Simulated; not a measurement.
# Ca8In4, a composed functional: a self-consistent calculation at fixed positions

Program: an electronic-structure code (development build), plane waves with its own PAW datasets. The cell is disordered. It was generated, and needn't be a real material.

## Input

Lengths are in Å, energies in eV and positions fractional. Keys for the starting density, mixing and convergence are left out.

```yaml
crystal:
  lattice:
    - [6.718769, 1.451204, -0.011152]
    - [1.119958, 8.24737, 0.087209]
    - [-0.009585, -0.400089, 7.677695]
  atoms:
    - { symbol: Ca, position: [0.718004, 0.325904, 0.698011] }
    - { symbol: Ca, position: [0.328432, 0.598642, 0.456237] }
    - { symbol: Ca, position: [0.875307, 0.924714, 0.961708] }
    - { symbol: Ca, position: [0.853125, 0.994768, 0.401953] }
    - { symbol: In, position: [0.283198, 0.895368, 0.187619] }
    - { symbol: In, position: [0.077486, 0.296083, 0.978243] }
    - { symbol: In, position: [0.241263, 0.563427, 0.859753] }
    - { symbol: In, position: [0.599289, 0.689878, 0.892896] }
    - { symbol: Ca, position: [0.769072, 0.626043, 0.280559] }
    - { symbol: Ca, position: [0.24155, 0.971379, 0.697059] }
    - { symbol: Ca, position: [0.571485, 0.319599, 0.122043] }
    - { symbol: Ca, position: [0.155792, 0.262982, 0.387858] }
kpoints:
  mp_grid: { grid: [3, 3, 3], shift: [0.0, 0.5, 0.0] }
magnetization:
  spin_polarized: false
scf:
  occupations: { method: methfessel_paxton, width: 0.0531 }
  lower_state_search: "off"
hamiltonian:
  pseudopotentials: { kind: paw }
  xc: { exchange: { slater: 0.28, b88: 0.72 }, correlation: lda }
basis:
  ecutwfc: 420
```

## Result

- Free energy: -37035.6459 eV per cell, -3086.3038 eV per atom (its zero depends on the PAW datasets)
- Energy extrapolated to zero smearing: -37035.6461 eV per cell
- Valence electrons: 132
- k-points at the start of the run: 14
- Spin: not polarised

Electrons near each atom are the smooth valence density's integral over a sphere (radii in Å: Ca 1.40, In 1.40). The spheres may overlap, only waves up to 11 Å⁻¹ are summed, and the values aren't ionic charges.

| Atom | Electrons |
|---|---|
| Ca 1 | 8.45 |
| Ca 2 | 8.48 |
| Ca 3 | 8.45 |
| Ca 4 | 8.46 |
| In 5 | 11.49 |
| In 6 | 11.47 |
| In 7 | 11.49 |
| In 8 | 11.52 |
| Ca 9 | 8.45 |
| Ca 10 | 8.44 |
| Ca 11 | 8.45 |
| Ca 12 | 8.46 |

Long-wave Fourier components of the smooth valence density, as its integral over the cell times exp(-iG·r), in electrons:

| h k l | d, Å | Re | Im |
|---|---|---|---|
| 0 1 0 | 7.820 | -5.85 | 4.11 |
| 0 0 1 | 7.682 | 18.1 | -2.08 |
| 1 0 0 | 6.463 | 3.15 | -11.0 |
| 1 1 0 | 6.106 | 15.5 | -14.4 |
| 0 1 -1 | 5.590 | -4.19 | 10.8 |
| 0 1 1 | 5.376 | -5.55 | -4.20 |
| 1 0 1 | 4.946 | 0.59 | 0.17 |
| 1 0 -1 | 4.945 | -2.56 | 3.87 |
| 1 1 -1 | 4.851 | -4.88 | -10.4 |
| 1 1 1 | 4.711 | -6.46 | 3.18 |
| 1 -1 0 | 4.312 | 12.3 | 12.3 |
| 1 2 0 | 4.003 | 6.38 | -0.90 |
| 0 2 0 | 3.910 | -1.56 | 8.06 |
| 0 0 2 | 3.841 | 0.85 | 21.0 |

This state isn't known to be the ground state.
